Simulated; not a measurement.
# TaBi2Te4, PBE: a self-consistent calculation at fixed positions

Program: an electronic-structure code (development build), plane waves with its own PAW datasets. The cell is a known structure type with other elements put in, at an estimated volume. It was generated, and needn't be a real material.

## Input

Lengths are in Å, energies in eV and positions fractional. Keys for the starting density, mixing and convergence are left out.

```yaml
crystal:
  lattice:
    - [2.182886, 3.780865, 0.0]
    - [-2.182886, 3.780865, 0.0]
    - [0.0, -2.520576, 13.737689]
  atoms:
    - { symbol: Ta, position: [0.0, 0.0, 0.0] }
    - { symbol: Bi, position: [0.4249, 0.4249, 0.2747] }
    - { symbol: Bi, position: [0.5751, 0.5751, 0.7253] }
    - { symbol: Te, position: [0.1333, 0.1333, 0.3999] }
    - { symbol: Te, position: [0.8667, 0.8667, 0.6001] }
    - { symbol: Te, position: [0.2944, 0.2944, 0.8832] }
    - { symbol: Te, position: [0.7056, 0.7056, 0.1168] }
kpoints:
  mp_grid: { grid: [5, 5, 2], shift: [0.5, 0.5, 0.5] }
magnetization:
  spin_polarized: false
scf:
  occupations: { method: cold, width: 0.0387 }
  lower_state_search: "off"
hamiltonian:
  pseudopotentials: { kind: paw }
  xc: pbe
basis:
  ecutwfc: 420
```

## Result

- Free energy: -62644.5637 eV per cell, -8949.2234 eV per atom (its zero depends on the PAW datasets)
- Energy extrapolated to zero smearing: -62644.5634 eV per cell
- Valence electrons: 107
- k-points at the start of the run: 15
- Spin: not polarised

Electrons near each atom are the smooth valence density's integral over a sphere (radii in Å: Ta 1.40, Bi 1.40, Te 1.40). The spheres may overlap, only waves up to 11 Å⁻¹ are summed, and the values aren't ionic charges.

| Atom | Electrons |
|---|---|
| Ta 1 | 10.86 |
| Bi 2 | 12.70 |
| Bi 3 | 12.70 |
| Te 4 | 14.03 |
| Te 5 | 14.03 |
| Te 6 | 14.12 |
| Te 7 | 14.12 |

Long-wave Fourier components of the smooth valence density, as its integral over the cell times exp(-iG·r), in electrons:

| h k l | d, Å | Re | Im |
|---|---|---|---|
| 0 0 1 | 13.738 | 6.01 | 0.00 |
| 0 0 2 | 6.869 | -1.77 | 0.00 |
| 0 0 3 | 4.579 | 12.2 | 0.00 |
| 0 1 0 | 3.765 | -0.24 | 0.00 |
| 1 0 0 | 3.765 | -0.24 | 0.00 |
| 1 1 -1 | 3.765 | -0.24 | 0.00 |
| 0 1 -1 | 3.719 | -1.75 | 0.00 |
| 1 0 -1 | 3.719 | -1.75 | 0.00 |
| 1 1 0 | 3.719 | -1.75 | 0.00 |
| 0 1 1 | 3.549 | -9.53 | 0.00 |
| 1 0 1 | 3.549 | -9.53 | 0.00 |
| 1 1 -2 | 3.549 | -9.53 | 0.00 |
| 1 1 1 | 3.437 | -10.9 | 0.00 |
| 0 1 -2 | 3.437 | -10.9 | 0.00 |

This state isn't known to be the ground state.
